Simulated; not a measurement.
# Sb4Ni4Y4, a composed functional: a self-consistent calculation at fixed positions

Program: an electronic-structure code (development build), plane waves with its own PAW datasets. The cell is a known structure type with other elements put in, at an estimated volume. It was generated, and needn't be a real material.

## Input

Lengths are in Å, energies in eV and positions fractional. Keys for the starting density, mixing and convergence are left out.

```yaml
crystal:
  lattice:
    - [7.130865, 0.0, 0.0]
    - [0.0, 4.44203, 0.0]
    - [0.0, 0.0, 7.679239]
  atoms:
    - { symbol: Sb, position: [0.3068, 0.25, 0.4128] }
    - { symbol: Sb, position: [0.1932, 0.75, 0.9128] }
    - { symbol: Sb, position: [0.8068, 0.25, 0.0872] }
    - { symbol: Sb, position: [0.6932, 0.75, 0.5872] }
    - { symbol: Ni, position: [0.1985, 0.25, 0.0843] }
    - { symbol: Ni, position: [0.3015, 0.75, 0.5843] }
    - { symbol: Ni, position: [0.6985, 0.25, 0.4157] }
    - { symbol: Ni, position: [0.8015, 0.75, 0.9157] }
    - { symbol: "Y", position: [0.9894, 0.25, 0.7039] }
    - { symbol: "Y", position: [0.5106, 0.75, 0.2039] }
    - { symbol: "Y", position: [0.4894, 0.25, 0.7961] }
    - { symbol: "Y", position: [0.0106, 0.75, 0.2961] }
kpoints:
  mp_grid: { grid: [3, 4, 3], shift: [0.5, 0.0, 0.5] }
magnetization:
  spin_polarized: false
scf:
  occupations: { method: cold, width: 0.0801 }
  lower_state_search: "off"
hamiltonian:
  pseudopotentials: { kind: paw }
  xc:
    exchange: { pbe: { weight: 1.0, kappa: 1.119, mu: 0.2213 } }
    correlation: pbesol
basis:
  ecutwfc: 420
```

## Result

- Free energy: -64849.3585 eV per cell, -5404.1132 eV per atom (its zero depends on the PAW datasets)
- Energy extrapolated to zero smearing: -64849.3589 eV per cell
- Valence electrons: 176
- k-points at the start of the run: 12
- Spin: not polarised

Electrons near each atom are the smooth valence density's integral over a sphere (radii in Å: Sb 1.40, Ni 1.38, Y 1.40). The spheres may overlap, only waves up to 11 Å⁻¹ are summed, and the values aren't ionic charges.

| Atom | Electrons |
|---|---|
| Sb 1 | 13.37 |
| Sb 2 | 13.37 |
| Sb 3 | 13.37 |
| Sb 4 | 13.37 |
| Ni 5 | 17.70 |
| Ni 6 | 17.70 |
| Ni 7 | 17.70 |
| Ni 8 | 17.70 |
| Y 9 | 8.93 |
| Y 10 | 8.93 |
| Y 11 | 8.93 |
| Y 12 | 8.93 |

Long-wave Fourier components of the smooth valence density, as the integral over the cell of the density times exp(-iG·r), in electrons:

| h k l | d, Å | Re | Im |
|---|---|---|---|
| 1 0 1 | 5.225 | 23.1 | 0.00 |
| 1 0 -1 | 5.225 | 23.1 | 0.00 |
| 0 1 1 | 3.845 | -27.1 | 0.00 |
| 0 1 -1 | 3.845 | 27.1 | 0.00 |
| 0 0 2 | 3.840 | 26.5 | 0.00 |
| 2 0 0 | 3.565 | -52.8 | 0.00 |
| 1 1 1 | 3.384 | -16.4 | 0.00 |
| 1 1 -1 | 3.384 | -16.4 | 0.00 |
| 1 -1 1 | 3.384 | 16.4 | 0.00 |
| 1 -1 -1 | 3.384 | 16.4 | 0.00 |
| 1 0 2 | 3.381 | -14.2 | 0.00 |
| 1 0 -2 | 3.381 | 14.2 | 0.00 |
| 2 0 1 | 3.234 | -7.24 | 0.00 |
| 2 0 -1 | 3.234 | 7.24 | 0.00 |

This state isn't known to be the ground state. Spin polarisation was switched off, and a magnetic state may lie much lower.
